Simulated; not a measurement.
# Se4Bi4Te2, PBE: a self-consistent calculation at fixed positions

Program: an electronic-structure code (development build), plane waves with its own PAW datasets. The cell is a crystal's, with a point defect. It was generated, and needn't be a real material.

## Input

Lengths are in Å, energies in eV and positions fractional. Keys for the starting density, mixing and convergence are left out.

```yaml
crystal:
  lattice:
    - [6.156648, 3.596616, 0.002243]
    - [-2.060825, 3.611527, -0.019786]
    - [2.077789, 1.160591, 9.578875]
  atoms:
    - { symbol: Se, position: [0.113154, 0.485699, 0.191613] }
    - { symbol: Bi, position: [0.60919, 0.005614, 0.186765] }
    - { symbol: Bi, position: [0.395463, 0.971961, 0.809327] }
    - { symbol: Bi, position: [0.900661, 0.498739, 0.817705] }
    - { symbol: Se, position: [0.294975, 0.512042, 0.638455] }
    - { symbol: Bi, position: [0.791446, 0.997322, 0.629035] }
    - { symbol: Se, position: [0.208517, 0.984984, 0.363716] }
    - { symbol: Se, position: [0.709168, 0.486646, 0.372405] }
    - { symbol: Te, position: [0.991635, 0.016019, 0.99315] }
    - { symbol: Te, position: [0.500608, 0.468937, 0.998756] }
kpoints:
  mp_grid: { grid: [3, 4, 2], shift: [0.0, 0.5, 0.5] }
magnetization:
  spin_polarized: false
scf:
  occupations: { method: fermi_dirac }
  lower_state_search: "off"
hamiltonian:
  pseudopotentials: { kind: paw }
  xc: pbe
basis:
  ecutwfc: 420
```

## Result

- Free energy: -85421.0537 eV per cell, -8542.1054 eV per atom (its zero depends on the PAW datasets)
- Energy extrapolated to zero smearing: -85420.9974 eV per cell
- Valence electrons: 156
- k-points at the start of the run: 12
- Spin: not polarised

Electrons near each atom are the smooth valence density's integral over a sphere (radii in Å: Se 1.40, Bi 1.40, Te 1.40). The spheres may overlap, only waves up to 11 Å⁻¹ are summed, and the values aren't ionic charges.

| Atom | Electrons |
|---|---|
| Se 1 | 14.66 |
| Bi 2 | 12.77 |
| Bi 3 | 12.86 |
| Bi 4 | 12.95 |
| Se 5 | 14.86 |
| Bi 6 | 12.82 |
| Se 7 | 14.71 |
| Se 8 | 14.78 |
| Te 9 | 14.19 |
| Te 10 | 14.22 |

Long-wave Fourier components of the smooth valence density, as its integral over the cell times exp(-iG·r), in electrons:

| h k l | d, Å | Re | Im |
|---|---|---|---|
| 0 0 1 | 9.578 | 11.4 | -1.52 |
| 1 0 0 | 6.919 | 0.63 | -2.44 |
| 1 0 1 | 6.388 | 1.44 | -0.89 |
| 1 0 -1 | 5.059 | 1.03 | 2.71 |
| 0 0 2 | 4.789 | -13.6 | 2.67 |
| 1 0 2 | 4.476 | -4.38 | 7.69 |
| 0 1 0 | 4.158 | -4.87 | -1.96 |
| 0 1 -1 | 3.827 | 4.22 | -4.11 |
| 0 1 1 | 3.801 | -2.74 | -3.85 |
| 1 1 0 | 3.583 | 5.52 | -0.04 |
| 1 0 -2 | 3.556 | 2.66 | 4.16 |
| 1 -1 0 | 3.545 | -1.24 | 1.05 |
| 2 0 1 | 3.538 | -1.77 | 4.67 |
| 1 1 1 | 3.493 | -8.35 | 5.58 |

This state isn't known to be the ground state.
